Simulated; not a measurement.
# Sb2ZrH2O6, a composed functional: a self-consistent calculation at fixed positions

Program: an electronic-structure code (development build), plane waves with its own PAW datasets. The cell is a known structure type with other elements put in, at an estimated volume, with no exact symmetry. It was generated, and needn't be a real material.

## Input

Lengths are in Å, energies in eV and positions fractional. Keys for the starting density, mixing and convergence are left out.

```yaml
crystal:
  lattice:
    - [5.80844051, -0.02053019, 0.07425236]
    - [-2.92199943, 4.9693998, -0.14726643]
    - [0.07645902, -0.13095853, 5.85633315]
  atoms:
    - { symbol: Sb, position: [0.339755, 0.683586, 0.273688] }
    - { symbol: Sb, position: [0.679281, 0.376787, 0.722663] }
    - { symbol: Zr, position: [0.996088, 0.996741, 0.998729] }
    - { symbol: H, position: [0.313578, 0.681348, 0.544259] }
    - { symbol: H, position: [0.656158, 0.298523, 0.45384] }
    - { symbol: O, position: [0.159203, 0.809669, 0.226449] }
    - { symbol: O, position: [0.175256, 0.361309, 0.237623] }
    - { symbol: O, position: [0.600007, 0.804729, 0.215673] }
    - { symbol: O, position: [0.82916, 0.158961, 0.781212] }
    - { symbol: O, position: [0.840386, 0.672334, 0.771697] }
    - { symbol: O, position: [0.346831, 0.191586, 0.800275] }
kpoints:
  mp_grid: { grid: [4, 4, 3], shift: [0.5, 0.0, 0.0] }
magnetization:
  spin_polarized: false
scf:
  occupations: { method: fermi_dirac, width: 0.0401 }
  lower_state_search: "off"
hamiltonian:
  pseudopotentials: { kind: paw }
  xc: { exchange: { slater: 0.52, rpw86: 0.48 }, correlation: lyp }
basis:
  ecutwfc: 420
```

## Result

- Free energy: -20288.3849 eV per cell, -1844.3986 eV per atom (its zero depends on the PAW datasets)
- Energy extrapolated to zero smearing: -20288.3849 eV per cell
- Valence electrons: 80
- k-points at the start of the run: 24
- Spin: not polarised

Electrons near each atom are the smooth valence density's integral over a sphere (radii in Å: Sb 1.40, Zr 1.40, H 0.66, O 0.95). The spheres may overlap, only waves up to 11 Å⁻¹ are summed, and the values aren't ionic charges.

| Atom | Electrons |
|---|---|
| Sb 1 | 18.25 |
| Sb 2 | 15.81 |
| Zr 3 | 9.94 |
| H 4 | 0.77 |
| H 5 | 0.72 |
| O 6 | 6.03 |
| O 7 | 6.02 |
| O 8 | 6.70 |
| O 9 | 5.69 |
| O 10 | 6.29 |
| O 11 | 5.86 |

Long-wave Fourier components of the smooth valence density, as its integral over the cell times exp(-iG·r), in electrons:

| h k l | d, Å | Re | Im |
|---|---|---|---|
| 0 0 1 | 5.851 | 9.56 | -0.32 |
| 1 -1 0 | 5.024 | 0.83 | 0.21 |
| 1 0 0 | 4.997 | 0.08 | -0.73 |
| 0 1 0 | 4.955 | -2.24 | 3.80 |
| 1 -1 1 | 3.898 | 37.9 | 4.97 |
| 0 1 -1 | 3.867 | -15.0 | 0.87 |
| 1 0 -1 | 3.800 | 36.9 | -2.64 |
| 1 0 1 | 3.799 | -18.7 | 2.29 |
| 1 -1 -1 | 3.730 | -16.4 | -4.49 |
| 0 1 1 | 3.701 | 36.0 | -1.46 |
| 0 0 2 | 2.925 | -34.3 | 1.31 |
| 2 -1 0 | 2.903 | 15.9 | -0.89 |
| 1 -2 0 | 2.879 | 14.1 | 6.42 |
| 1 1 0 | 2.864 | 15.0 | -2.58 |

This state isn't known to be the ground state.
